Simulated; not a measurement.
# MnCo, PBE: a self-consistent calculation at fixed positions

Program: an electronic-structure code (development build), plane waves with its own PAW datasets. The cell is a known structure type with other elements put in, at an estimated volume. It was generated, and needn't be a real material.

## Input

Lengths are in Å, energies in eV and positions fractional. Keys for the starting density, mixing and convergence are left out.

```yaml
crystal:
  lattice:
    - [2.87789707, 0.0, 0.0]
    - [0.0, 2.87789707, 0.0]
    - [0.0, 0.0, 2.87789707]
  atoms:
    - { symbol: Mn, position: [0.0, 0.0, 0.0], spin: 3.63, spin_axis: [0.0, 0.0, 1.0] }
    - { symbol: Co, position: [0.5, 0.5, 0.5], spin: 2.42, spin_axis: [1.0, 0.0, 0.0] }
kpoints:
  mp_grid: { grid: [6, 6, 6], shift: [0.0, 0.0, 0.0] }
magnetization:
  noncollinear: true
  spin_orbit: false
scf:
  occupations: { method: gaussian, width: 0.1898 }
hamiltonian:
  pseudopotentials: { kind: paw }
  xc: pbe
basis:
  ecutwfc: 420
```

## Result

The moments were held by a constraint that the input above leaves out: spin_locking {"lock_directions": true}.

- Free energy: -9024.7307 eV per cell, -4512.3653 eV per atom (its zero depends on the PAW datasets)
- Energy extrapolated to zero smearing: -9024.7130 eV per cell
- Valence electrons: 32
- k-points at the start of the run: 20
- Spin: spinor wavefunctions
- Total spin moment of the cell: about (1.1, 0.0, 3.2) μB

Electrons near each atom are the smooth valence density's integral over a sphere (radii in Å: Mn 1.40, Co 1.39). The spheres may overlap, only waves up to 11 Å⁻¹ are summed, and the values aren't ionic charges. The spin moments are the program's own, under a smooth weight round each atom that overlaps its neighbours', so an atom can show some of a neighbour's spin and they needn't add up to the total.

| Atom | Electrons | Spin moment (x, y, z), μB |
|---|---|---|
| Mn 1 | 14.64 | 0.01, 0.00, 2.93 |
| Co 2 | 16.85 | 1.13, 0.00, 0.11 |

Long-wave Fourier components of the smooth valence density, as its integral over the cell times exp(-iG·r), in electrons:

| h k l | d, Å | Re | Im |
|---|---|---|---|
| 0 0 1 | 2.878 | -2.21 | 0.00 |
| 0 1 0 | 2.878 | -2.21 | 0.00 |
| 1 0 0 | 2.878 | -2.21 | 0.00 |
| 0 1 1 | 2.035 | 17.3 | 0.00 |
| 0 1 -1 | 2.035 | 17.3 | 0.00 |
| 1 0 1 | 2.035 | 17.3 | 0.00 |
| 1 0 -1 | 2.035 | 17.3 | 0.00 |
| 1 1 0 | 2.035 | 17.3 | 0.00 |
| 1 -1 0 | 2.035 | 17.3 | 0.00 |
| 1 1 1 | 1.662 | -1.92 | 0.00 |
| 1 1 -1 | 1.662 | -1.92 | 0.00 |
| 1 -1 1 | 1.662 | -1.92 | 0.00 |
| 1 -1 -1 | 1.662 | -1.92 | 0.00 |
| 0 0 2 | 1.439 | 11.6 | 0.00 |
